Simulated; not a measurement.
# LiAlCu2, PBE: a self-consistent calculation at fixed positions

Program: an electronic-structure code (development build), plane waves with its own PAW datasets. The cell is a known structure type with other elements put in, then strained and with its atoms displaced. It was generated, and needn't be a real material.

## Input

Lengths are in Å, energies in eV and positions fractional. Keys for the starting density, mixing and convergence are left out.

```yaml
crystal:
  lattice:
    - [0.001983, 2.971583, 2.971438]
    - [2.974987, 0.002484, 2.970937]
    - [2.972033, 2.968128, 0.005438]
  atoms:
    - { symbol: Li, position: [0.74925, 0.762168, 0.738313] }
    - { symbol: Al, position: [0.216489, 0.211826, 0.265858] }
    - { symbol: Cu, position: [0.432987, 0.587197, 0.487929] }
    - { symbol: Cu, position: [0.983643, 0.917326, 0.019979] }
kpoints:
  mp_grid: { grid: [5, 5, 5], shift: [0.5, 0.5, 0.5] }
magnetization:
  spin_polarized: false
scf:
  occupations: { method: gaussian, width: 0.0172 }
  lower_state_search: "off"
hamiltonian:
  pseudopotentials: { kind: paw }
  xc: pbe
basis:
  ecutwfc: 420
```

## Result

- Free energy: -13992.8136 eV per cell, -3498.2034 eV per atom (its zero depends on the PAW datasets)
- Energy extrapolated to zero smearing: -13992.8135 eV per cell
- Valence electrons: 44
- k-points at the start of the run: 63
- Spin: not polarised

Electrons near each atom are the smooth valence density's integral over a sphere (radii in Å: Li 1.40, Al 1.40, Cu 1.40). The spheres may overlap, only waves up to 11 Å⁻¹ are summed, and the values aren't ionic charges.

| Atom | Electrons |
|---|---|
| Li 1 | 3.22 |
| Al 2 | 2.43 |
| Cu 3 | 18.80 |
| Cu 4 | 18.74 |

Long-wave Fourier components of the smooth valence density, as its integral over the cell times exp(-iG·r), in electrons:

| h k l | d, Å | Re | Im |
|---|---|---|---|
| 1 1 1 | 3.433 | -2.15 | 6.89 |
| 1 0 0 | 3.430 | 1.44 | -3.48 |
| 0 1 0 | 3.429 | 0.60 | 17.0 |
| 0 0 1 | 3.425 | -0.31 | -1.87 |
| 0 1 1 | 2.973 | 23.9 | -1.12 |
| 1 0 1 | 2.969 | 24.8 | 6.41 |
| 1 1 0 | 2.969 | 23.8 | 6.51 |
| 1 2 1 | 2.102 | 17.3 | 3.18 |
| 2 1 1 | 2.101 | 22.1 | 10.9 |
| 1 -1 0 | 2.101 | 18.7 | 5.04 |
| 1 1 2 | 2.100 | 24.1 | 4.66 |
| 1 0 -1 | 2.099 | 23.9 | 6.51 |
| 0 1 -1 | 2.097 | 20.2 | -0.07 |
| 1 2 2 | 1.793 | -2.51 | 14.8 |

This state isn't known to be the ground state.
